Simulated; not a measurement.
# B, a composed functional: a self-consistent calculation at fixed positions

Program: an electronic-structure code (development build), plane waves with its own PAW datasets. The system is an isolated atom, molecule or cluster in a periodic box.

## Input

Lengths are in Å, energies in eV and positions fractional. Keys for the starting density, mixing and convergence are left out.

```yaml
crystal:
  lattice:
    - [7.65425, 0.0, 0.0]
    - [0.0, 7.852557, 0.0]
    - [0.0, 0.0, 8.106596]
  atoms:
    - { symbol: B, position: [0.5, 0.5, 0.5], spin: 1.0 }
kpoints:
  mp_grid: { grid: [1, 1, 1], shift: [0.0, 0.0, 0.0] }
magnetization:
  spin_polarized: true
scf:
  occupations: { method: fermi_dirac }
hamiltonian:
  pseudopotentials: { kind: paw }
  xc: { exchange: { b88: 0.34, pbe: 0.66 }, correlation: pbe }
basis:
  ecutwfc: 420
```

## Result

- Free energy: -149.9398 eV per cell, -149.9398 eV per atom (its zero depends on the PAW datasets)
- Valence electrons: 3
- Spin: collinear
- Total spin moment of the cell: about 1.0 μB

Electrons near each atom are the smooth valence density's integral over a sphere (radii in Å: B 1.15). The spheres may overlap, only waves up to 11 Å⁻¹ are summed, and the values aren't ionic charges. The spin moments are the program's own, from other spheres that don't overlap.

| Atom | Electrons | Spin moment, μB |
|---|---|---|
| B 1 | 1.89 | 0.99 |

Long-wave Fourier components of the smooth valence density, as its integral over the cell times exp(-iG·r), in electrons:

| h k l | d, Å | Re | Im |
|---|---|---|---|
| 0 0 1 | 8.107 | -2.55 | 0.00 |
| 0 1 0 | 7.853 | -2.58 | 0.00 |
| 1 0 0 | 7.654 | -2.61 | 0.00 |
| 0 1 1 | 5.640 | 2.09 | 0.00 |
| 0 1 -1 | 5.640 | 2.33 | 0.00 |
| 1 0 1 | 5.565 | 2.23 | 0.00 |
| 1 0 -1 | 5.565 | 2.24 | 0.00 |
| 1 1 0 | 5.481 | 2.25 | 0.00 |
| 1 -1 0 | 5.481 | 2.26 | 0.00 |
| 1 1 1 | 4.541 | -1.84 | 0.00 |
| 1 1 -1 | 4.541 | -2.04 | 0.00 |
| 1 -1 1 | 4.541 | -2.04 | 0.00 |
| 1 -1 -1 | 4.541 | -1.85 | 0.00 |
| 0 0 2 | 4.053 | 1.62 | 0.00 |

This state isn't known to be the ground state.
